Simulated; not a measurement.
# Yb2Ir4, r2SCAN: a self-consistent calculation at fixed positions

Program: an electronic-structure code (development build), plane waves with its own PAW datasets. The cell is strained, with displaced atoms. It was generated, and needn't be a real material.

## Input

Lengths are in Å, energies in eV and positions fractional. Keys for the starting density, mixing and convergence are left out.

```yaml
crystal:
  lattice:
    - [0.135164, 3.605937, 3.797112]
    - [3.785442, 0.030852, 3.901423]
    - [3.720523, 3.64533, 0.095771]
  atoms:
    - { symbol: Yb, position: [0.992047, 0.011723, 0.010621] }
    - { symbol: Yb, position: [0.239726, 0.256746, 0.267944] }
    - { symbol: Ir, position: [0.616035, 0.629297, 0.618599] }
    - { symbol: Ir, position: [0.111177, 0.628696, 0.630838] }
    - { symbol: Ir, position: [0.618809, 0.633716, 0.118516] }
    - { symbol: Ir, position: [0.623458, 0.113479, 0.613869] }
kpoints:
  mp_grid: { grid: [4, 4, 4], shift: [0.0, 0.0, 0.5] }
magnetization:
  spin_polarized: false
scf:
  occupations: { method: fermi_dirac }
  lower_state_search: "off"
hamiltonian:
  pseudopotentials: { kind: paw }
  xc: r2scan
basis:
  ecutwfc: 500
```

## Result

- Free energy: -75410.6677 eV per cell, -12568.4446 eV per atom (its zero depends on the PAW datasets)
- Energy extrapolated to zero smearing: -75410.4781 eV per cell
- Valence electrons: 116
- k-points at the start of the run: 32
- Spin: not polarised

Electrons near each atom are the smooth valence density's integral over a sphere (radii in Å: Yb 1.40, Ir 1.40). The spheres may overlap, only waves up to 11 Å⁻¹ are summed, and the values aren't ionic charges.

| Atom | Electrons |
|---|---|
| Yb 1 | 22.22 |
| Yb 2 | 22.21 |
| Ir 3 | 16.28 |
| Ir 4 | 16.37 |
| Ir 5 | 16.34 |
| Ir 6 | 16.32 |

Long-wave Fourier components of the smooth valence density, as its integral over the cell times exp(-iG·r), in electrons:

| h k l | d, Å | Re | Im |
|---|---|---|---|
| 1 1 1 | 4.367 | 4.17 | -1.90 |
| 0 1 0 | 4.316 | 1.88 | -0.93 |
| 0 0 1 | 4.224 | -1.31 | -2.71 |
| 1 0 0 | 4.162 | 2.27 | -0.38 |
| 1 1 0 | 3.797 | -1.60 | -0.93 |
| 0 1 1 | 3.681 | -2.03 | 0.17 |
| 1 0 1 | 3.610 | 0.57 | 0.58 |
| 1 2 1 | 2.717 | 30.6 | -7.23 |
| 0 1 -1 | 2.620 | 29.8 | 1.30 |
| 2 1 1 | 2.612 | 29.8 | -1.15 |
| 1 1 2 | 2.603 | 29.1 | -5.09 |
| 1 0 -1 | 2.575 | 29.2 | 2.94 |
| 1 -1 0 | 2.553 | 29.1 | 4.47 |
| 2 2 1 | 2.309 | 24.8 | -23.1 |

This state isn't known to be the ground state.
